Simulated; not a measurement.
# TmCu5, PBE: a self-consistent calculation at fixed positions

Program: an electronic-structure code (development build), plane waves with its own PAW datasets. The cell is strained, with displaced atoms. It was generated, and needn't be a real material.

## Input

Lengths are in Å, energies in eV and positions fractional. Keys for the starting density, mixing and convergence are left out.

```yaml
crystal:
  lattice:
    - [0.040624, 3.359975, 3.253994]
    - [3.366454, -0.019962, 3.31458]
    - [3.424391, 3.478499, -0.0779]
  atoms:
    - { symbol: Tm, position: [0.996115, 0.008397, 0.99255] }
    - { symbol: Cu, position: [0.643051, 0.622852, 0.621014] }
    - { symbol: Cu, position: [0.108153, 0.664397, 0.600355] }
    - { symbol: Cu, position: [0.626993, 0.630152, 0.128731] }
    - { symbol: Cu, position: [0.619159, 0.128382, 0.621357] }
    - { symbol: Cu, position: [0.261838, 0.271278, 0.248168] }
kpoints:
  mp_grid: { grid: [5, 5, 5], shift: [0.0, 0.0, 0.5] }
magnetization:
  spin_polarized: false
scf:
  occupations: { method: fermi_dirac }
  lower_state_search: "off"
hamiltonian:
  pseudopotentials: { kind: paw }
  xc: pbe
basis:
  ecutwfc: 420
```

## Result

- Free energy: -46037.2969 eV per cell, -7672.8828 eV per atom (its zero depends on the PAW datasets)
- Energy extrapolated to zero smearing: -46037.0984 eV per cell
- Valence electrons: 118
- k-points at the start of the run: 63
- Spin: not polarised

Electrons near each atom are the smooth valence density's integral over a sphere (radii in Å: Tm 1.40, Cu 1.40). The spheres may overlap, only waves up to 11 Å⁻¹ are summed, and the values aren't ionic charges.

| Atom | Electrons |
|---|---|
| Tm 1 | 21.12 |
| Cu 2 | 19.02 |
| Cu 3 | 19.10 |
| Cu 4 | 18.96 |
| Cu 5 | 19.01 |
| Cu 6 | 18.54 |

Long-wave Fourier components of the smooth valence density, as its integral over the cell times exp(-iG·r), in electrons:

| h k l | d, Å | Re | Im |
|---|---|---|---|
| 0 0 1 | 3.994 | -7.02 | 4.83 |
| 0 1 0 | 3.905 | -3.82 | 8.27 |
| 1 1 1 | 3.873 | -0.96 | -7.27 |
| 1 0 0 | 3.813 | -3.75 | 9.28 |
| 1 0 1 | 3.426 | -2.35 | 1.73 |
| 0 1 1 | 3.374 | 1.61 | 1.82 |
| 1 1 0 | 3.321 | 1.48 | 2.62 |
| 1 1 2 | 2.439 | 26.4 | 3.32 |
| 0 1 -1 | 2.435 | 25.5 | -7.81 |
| 1 0 -1 | 2.372 | 26.1 | -2.52 |
| 1 -1 0 | 2.370 | 26.9 | -4.74 |
| 1 2 1 | 2.362 | 25.1 | -8.29 |
| 2 1 1 | 2.337 | 25.8 | -2.04 |
| 1 0 2 | 2.099 | 33.6 | 26.8 |

This state isn't known to be the ground state.
